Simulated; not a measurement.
# Ni6P2, a composed functional: a self-consistent calculation at fixed positions

Program: an electronic-structure code (development build), plane waves with its own PAW datasets. The cell is a known structure type with other elements put in, at an estimated volume. It was generated, and needn't be a real material.

## Input

Lengths are in Å, energies in eV and positions fractional. Keys for the starting density, mixing and convergence are left out.

```yaml
crystal:
  lattice:
    - [3.874338, 0.0, 0.0]
    - [-1.937169, 3.355279, 0.0]
    - [0.0, 0.0, 6.803761]
  atoms:
    - { symbol: Ni, position: [0.0, 0.0, 0.2] }
    - { symbol: Ni, position: [0.0, 0.0, 0.8] }
    - { symbol: P, position: [0.3333, 0.6667, 0.29] }
    - { symbol: P, position: [0.6667, 0.3333, 0.71] }
    - { symbol: Ni, position: [0.3333, 0.6667, 0.58] }
    - { symbol: Ni, position: [0.6667, 0.3333, 0.42] }
    - { symbol: Ni, position: [0.3333, 0.6667, 0.96] }
    - { symbol: Ni, position: [0.6667, 0.3333, 0.04] }
kpoints:
  mp_grid: { grid: [3, 3, 2], shift: [0, 0, 0] }
magnetization:
  spin_polarized: false
scf:
  occupations: { method: fermi_dirac, width: 0.0131 }
hamiltonian:
  pseudopotentials: { kind: paw }
  xc: { exchange: pbesol, correlation: pbesol, exx: { coeff: 0.44 } }
basis:
  ecutwfc: 420
```

## Result

The hybrid ran on the mesh above. Its free energy and density were then corrected to a 5×5×3 mesh, by adding the change that a PBEsol run showed between the two meshes.

- Free energy: -36415.7042 eV per cell, -4551.9630 eV per atom (its zero depends on the PAW datasets)
- Valence electrons: 118
- k-points at the start of the run: 8
- Spin: not polarised

Electrons near each atom are the smooth valence density's integral over a sphere (radii in Å: Ni 1.38, P 1.39). The spheres may overlap, only waves up to 11 Å⁻¹ are summed, and the values aren't ionic charges.

| Atom | Electrons |
|---|---|
| Ni 1 | 18.06 |
| Ni 2 | 18.06 |
| P 3 | 5.33 |
| P 4 | 5.33 |
| Ni 5 | 18.37 |
| Ni 6 | 18.37 |
| Ni 7 | 18.16 |
| Ni 8 | 18.16 |

Long-wave Fourier components of the smooth valence density, as the integral over the cell of the density times exp(-iG·r), in electrons:

| h k l | d, Å | Re | Im |
|---|---|---|---|
| 0 0 1 | 6.804 | 11.6 | 0.00 |
| 0 0 2 | 3.402 | 13.9 | 0.00 |
| 1 0 0 | 3.355 | -2.05 | 0.00 |
| 0 1 0 | 3.355 | -2.05 | 0.00 |
| 1 -1 0 | 3.355 | -2.08 | 0.00 |
| 0 1 1 | 3.009 | -6.79 | 0.00 |
| 0 1 -1 | 3.009 | 22.1 | 0.00 |
| 1 0 1 | 3.009 | 22.1 | 0.00 |
| 1 0 -1 | 3.009 | -6.79 | 0.00 |
| 1 -1 1 | 3.009 | -6.78 | 0.00 |
| 1 -1 -1 | 3.009 | 22.1 | 0.00 |
| 0 1 2 | 2.389 | -29.0 | 0.00 |
| 0 1 -2 | 2.389 | -42.6 | 0.00 |
| 1 0 2 | 2.389 | -42.6 | 0.00 |

This state isn't known to be the ground state. Spin polarisation was switched off, and a magnetic state may lie much lower.
